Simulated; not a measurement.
# F6Cs2Zr, PBE: a self-consistent calculation at fixed positions

Program: an electronic-structure code (development build), plane waves with its own PAW datasets. The cell is a known structure type with other elements put in, then strained and with its atoms displaced. It was generated, and needn't be a real material.

## Input

Lengths are in Å, energies in eV and positions fractional. Keys for the starting density, mixing and convergence are left out.

```yaml
crystal:
  lattice:
    - [6.255322, 0.007368, -0.013628]
    - [-3.12128, 5.41023, -0.023266]
    - [-0.010663, -0.027177, 5.00216]
  atoms:
    - { symbol: F, position: [0.171079, 0.84059, 0.208206] }
    - { symbol: F, position: [0.165203, 0.336305, 0.21332] }
    - { symbol: F, position: [0.674081, 0.824369, 0.206198] }
    - { symbol: F, position: [0.817527, 0.157534, 0.796912] }
    - { symbol: F, position: [0.336862, 0.178323, 0.803876] }
    - { symbol: F, position: [0.843378, 0.678158, 0.802001] }
    - { symbol: Cs, position: [0.34331, 0.674012, 0.683984] }
    - { symbol: Cs, position: [0.673865, 0.335702, 0.322137] }
    - { symbol: Zr, position: [0.009172, 0.011298, 0.01177] }
kpoints:
  mp_grid: { grid: [4, 4, 4], shift: [0.0, 0.5, 0.0] }
magnetization:
  spin_polarized: false
scf:
  occupations: { method: fermi_dirac }
  lower_state_search: "off"
hamiltonian:
  pseudopotentials: { kind: paw }
  xc: pbe
basis:
  ecutwfc: 420
```

## Result

- Free energy: -20389.1716 eV per cell, -2265.4635 eV per atom (its zero depends on the PAW datasets)
- Energy extrapolated to zero smearing: -20389.1716 eV per cell
- Valence electrons: 72
- k-points at the start of the run: 32
- Spin: not polarised

Electrons near each atom are the smooth valence density's integral over a sphere (radii in Å: F 0.96, Cs 1.40, Zr 1.40). The spheres may overlap, only waves up to 11 Å⁻¹ are summed, and the values aren't ionic charges.

| Atom | Electrons |
|---|---|
| F 1 | 6.71 |
| F 2 | 6.72 |
| F 3 | 6.71 |
| F 4 | 6.70 |
| F 5 | 6.71 |
| F 6 | 6.71 |
| Cs 7 | 6.71 |
| Cs 8 | 6.71 |
| Zr 9 | 10.24 |

Long-wave Fourier components of the smooth valence density, as its integral over the cell times exp(-iG·r), in electrons:

| h k l | d, Å | Re | Im |
|---|---|---|---|
| 1 0 0 | 5.422 | 9.06 | 0.11 |
| 0 1 0 | 5.414 | 9.65 | -0.15 |
| 1 -1 0 | 5.411 | 9.89 | -0.02 |
| 0 0 1 | 5.002 | 14.8 | -0.86 |
| 0 1 -1 | 3.694 | 7.50 | -0.42 |
| 1 0 -1 | 3.693 | 13.8 | 1.17 |
| 1 -1 1 | 3.676 | 13.8 | -1.40 |
| 1 -1 -1 | 3.670 | 7.78 | 0.34 |
| 1 0 1 | 3.660 | 6.55 | -1.62 |
| 0 1 1 | 3.654 | 13.7 | -0.27 |
| 1 1 0 | 3.129 | 1.17 | 0.45 |
| 2 -1 0 | 3.128 | 1.32 | -0.93 |
| 1 -2 0 | 3.123 | 1.13 | -0.64 |
| 2 0 0 | 2.711 | -13.4 | -0.17 |

This state isn't known to be the ground state.
